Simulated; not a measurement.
# Co2Sm2Se6, LDA +U: a self-consistent calculation at fixed positions

Program: an electronic-structure code (development build), plane waves with its own PAW datasets. The cell is a known structure type with other elements put in, at an estimated volume. It was generated, and needn't be a real material.

## Input

Lengths are in Å, energies in eV and positions fractional. Keys for the starting density, mixing and convergence are left out.

```yaml
crystal:
  lattice:
    - [4.6060077, 0.0, 0.0]
    - [0.0, 4.6060077, 0.0]
    - [0.0, 0.0, 9.21201539]
  atoms:
    - { symbol: Co, position: [0.5, 0.5, 0.25], spin: 3.0 }
    - { symbol: Co, position: [0.5, 0.5, 0.75], spin: 3.0 }
    - { symbol: Sm, position: [0.0, 0.0, 0.0], spin: -5.0 }
    - { symbol: Sm, position: [0.0, 0.0, 0.5], spin: -5.0 }
    - { symbol: Se, position: [0.5, 0.5, 0.0] }
    - { symbol: Se, position: [0.5, 0.5, 0.5] }
    - { symbol: Se, position: [0.0, 0.5, 0.25] }
    - { symbol: Se, position: [0.0, 0.5, 0.75] }
    - { symbol: Se, position: [0.5, 0.0, 0.25] }
    - { symbol: Se, position: [0.5, 0.0, 0.75] }
kpoints:
  mp_grid: { grid: [4, 4, 2], shift: [0.0, 0.0, 0.0] }
magnetization:
  spin_polarized: true
scf:
  occupations: { method: gaussian, width: 0.2648 }
hamiltonian:
  pseudopotentials: { kind: paw }
  xc: lda
  hubbard:
    projectors: all-electron-ortho-atomic
    sites:
      - { species: Co, l: d, u_eff: 3.07 }
      - { species: Sm, l: f, u_eff: 2.5 }
      - { species: Se, l: p, u_eff: 0.0 }
    v: [{ species: [Co, Se], l: [d, p], v: 1.54, r_cut: 2.764 }]
basis:
  ecutwfc: 420
```

## Result

- Free energy: -58525.9859 eV per cell, -5852.5986 eV per atom (its zero depends on the PAW datasets)
- Energy extrapolated to zero smearing: -58525.8311 eV per cell
- Valence electrons: 162
- k-points at the start of the run: 20 (the crystal's symmetry wasn't imposed)
- Spin: collinear
- Total spin moment of the cell: about -9.3 μB

Electrons near each atom are the smooth valence density's integral over a sphere (radii in Å: Co 1.39, Sm 1.40, Se 1.40). The spheres may overlap, only waves up to 11 Å⁻¹ are summed, and the values aren't ionic charges. The spin moments are the program's own, from other spheres that don't overlap.

| Atom | Electrons | Spin moment, μB |
|---|---|---|
| Co 1 | 17.37 | 0.79 |
| Co 2 | 17.37 | 0.79 |
| Sm 3 | 13.59 | -5.60 |
| Sm 4 | 13.59 | -5.59 |
| Se 5 | 15.16 | 0.05 |
| Se 6 | 15.17 | 0.03 |
| Se 7 | 15.17 | 0.03 |
| Se 8 | 15.17 | 0.03 |
| Se 9 | 15.17 | 0.04 |
| Se 10 | 15.17 | 0.04 |

Long-wave Fourier components of the smooth valence density, as its integral over the cell times exp(-iG·r), in electrons:

| h k l | d, Å | Re | Im |
|---|---|---|---|
| 0 1 0 | 4.606 | -32.6 | 0.00 |
| 1 0 0 | 4.606 | -32.6 | 0.00 |
| 0 0 2 | 4.606 | -32.6 | 0.00 |
| 1 1 0 | 3.257 | 22.0 | 0.00 |
| 1 -1 0 | 3.257 | 22.0 | 0.00 |
| 0 1 2 | 3.257 | 22.0 | 0.00 |
| 0 1 -2 | 3.257 | 22.0 | 0.00 |
| 1 0 2 | 3.257 | 22.0 | 0.00 |
| 1 0 -2 | 3.257 | 22.0 | 0.00 |
| 1 1 2 | 2.659 | 51.8 | 0.00 |
| 1 1 -2 | 2.659 | 51.8 | 0.00 |
| 1 -1 2 | 2.659 | 51.8 | 0.00 |
| 1 -1 -2 | 2.659 | 51.8 | 0.00 |
| 0 2 0 | 2.303 | 87.7 | 0.00 |

This state isn't known to be the ground state. An open f shell has many self-consistent states, and a run often ends in a higher one.
